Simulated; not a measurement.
# Au4AsSe3, PBEsol: a self-consistent calculation at fixed positions

Program: an electronic-structure code (development build), plane waves with its own PAW datasets. The cell is a crystal's, with a point defect. It was generated, and needn't be a real material.

## Input

Lengths are in Å, energies in eV and positions fractional. Keys for the starting density, mixing and convergence are left out.

```yaml
crystal:
  lattice:
    - [-0.026507, 5.587929, -0.001649]
    - [5.52967, -0.026507, -0.010473]
    - [2.762016, 2.782354, -5.599011]
  atoms:
    - { symbol: Au, position: [0.51925, 0.527042, 0.989294] }
    - { symbol: As, position: [0.006211, 0.982288, 0.008994] }
    - { symbol: Se, position: [0.598844, 0.63118, 0.264348] }
    - { symbol: Se, position: [0.396466, 0.863977, 0.762258] }
    - { symbol: Au, position: [0.110997, 0.10053, 0.289391] }
    - { symbol: Se, position: [0.891062, 0.404004, 0.725654] }
    - { symbol: Au, position: [0.768844, 0.245533, 0.512693] }
    - { symbol: Au, position: [0.26082, 0.727069, 0.491113] }
kpoints:
  mp_grid: { grid: [4, 4, 3], shift: [0.0, 0.0, 0.5] }
magnetization:
  spin_polarized: false
scf:
  occupations: { method: fermi_dirac, width: 0.0174 }
  lower_state_search: "off"
hamiltonian:
  pseudopotentials: { kind: paw }
  xc: pbesol
total_charge: 1
basis:
  ecutwfc: 420
```

## Result

- Free energy: -73120.9495 eV per cell, -9140.1187 eV per atom (its zero depends on the PAW datasets)
- Energy extrapolated to zero smearing: -73120.9477 eV per cell
- Valence electrons: 138
- k-points at the start of the run: 26
- Spin: not polarised

Electrons near each atom are the smooth valence density's integral over a sphere (radii in Å: Au 1.40, As 1.40, Se 1.40). The spheres may overlap, only waves up to 11 Å⁻¹ are summed, and the values aren't ionic charges.

| Atom | Electrons |
|---|---|
| Au 1 | 18.15 |
| As 2 | 13.92 |
| Se 3 | 15.57 |
| Se 4 | 15.39 |
| Au 5 | 18.22 |
| Se 6 | 15.48 |
| Au 7 | 18.24 |
| Au 8 | 18.48 |

Long-wave Fourier components of the smooth valence density, as its integral over the cell times exp(-iG·r), in electrons:

| h k l | d, Å | Re | Im |
|---|---|---|---|
| 0 0 1 | 5.593 | -9.57 | -1.22 |
| 1 0 1 | 5.000 | -12.7 | -1.34 |
| 1 0 0 | 4.997 | -1.48 | -0.52 |
| 0 1 1 | 4.964 | -0.70 | 0.67 |
| 0 1 0 | 4.949 | -3.56 | 7.09 |
| 1 -1 0 | 3.949 | -0.61 | 7.15 |
| 1 1 1 | 3.912 | -4.51 | -6.15 |
| 1 -1 -1 | 3.229 | 43.8 | 40.2 |
| 1 -1 1 | 3.223 | 43.7 | -50.2 |
| 1 1 2 | 3.210 | 52.5 | 42.3 |
| 1 1 0 | 3.201 | 47.1 | -48.1 |
| 1 0 2 | 3.102 | 8.74 | -2.88 |
| 1 0 -1 | 3.101 | -2.73 | 2.41 |
| 0 1 2 | 3.097 | -7.43 | 3.18 |

This state isn't known to be the ground state.
